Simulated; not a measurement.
# AuAl2, r2SCAN: a self-consistent calculation at fixed positions

Program: an electronic-structure code (development build), plane waves with its own PAW datasets. The cell matches entry 9008999 of the Crystallography Open Database, at 1.002 times its volume per atom.

## Input

Lengths are in Å, energies in eV and positions fractional. Keys for the starting density, mixing and convergence are left out.

```yaml
crystal:
  lattice:
    - [0.0, 3.00211487, 3.00211487]
    - [3.00211487, 0.0, 3.00211487]
    - [3.00211487, 3.00211487, 0.0]
  atoms:
    - { symbol: Au, position: [0.0, 0.0, 0.0] }
    - { symbol: Al, position: [0.25, 0.25, 0.25] }
    - { symbol: Al, position: [0.75, 0.75, 0.75] }
kpoints:
  mp_grid: { grid: [5, 5, 5], shift: [0.0, 0.0, 0.0] }
magnetization:
  spin_polarized: false
scf:
  occupations: { method: fermi_dirac }
  lower_state_search: "off"
hamiltonian:
  pseudopotentials: { kind: paw }
  xc: r2scan
basis:
  ecutwfc: 500
```

## Result

- Free energy: -14245.8255 eV per cell, -4748.6085 eV per atom (its zero depends on the PAW datasets)
- Energy extrapolated to zero smearing: -14245.8162 eV per cell
- Valence electrons: 25
- k-points at the start of the run: 10
- Spin: not polarised

Electrons near each atom are the smooth valence density's integral over a sphere (radii in Å: Au 1.40, Al 1.40). The spheres may overlap, only waves up to 11 Å⁻¹ are summed, and the values aren't ionic charges.

| Atom | Electrons |
|---|---|
| Au 1 | 18.25 |
| Al 2 | 2.18 |
| Al 3 | 2.18 |

Long-wave Fourier components of the smooth valence density, as its integral over the cell times exp(-iG·r), in electrons:

| h k l | d, Å | Re | Im |
|---|---|---|---|
| 0 0 1 | 3.466 | 13.1 | 0.00 |
| 0 1 0 | 3.466 | 13.1 | 0.00 |
| 1 0 0 | 3.466 | 13.1 | 0.00 |
| 1 1 1 | 3.466 | 13.1 | 0.00 |
| 0 1 1 | 3.002 | 10.8 | 0.00 |
| 1 0 1 | 3.002 | 10.8 | 0.00 |
| 1 1 0 | 3.002 | 10.8 | 0.00 |
| 0 1 -1 | 2.123 | 7.42 | 0.00 |
| 1 0 -1 | 2.123 | 7.42 | 0.00 |
| 1 1 2 | 2.123 | 7.42 | 0.00 |
| 1 -1 0 | 2.123 | 7.42 | 0.00 |
| 1 2 1 | 2.123 | 7.42 | 0.00 |
| 2 1 1 | 2.123 | 7.42 | 0.00 |
| 0 1 2 | 1.810 | 5.69 | 0.00 |

This state isn't known to be the ground state.
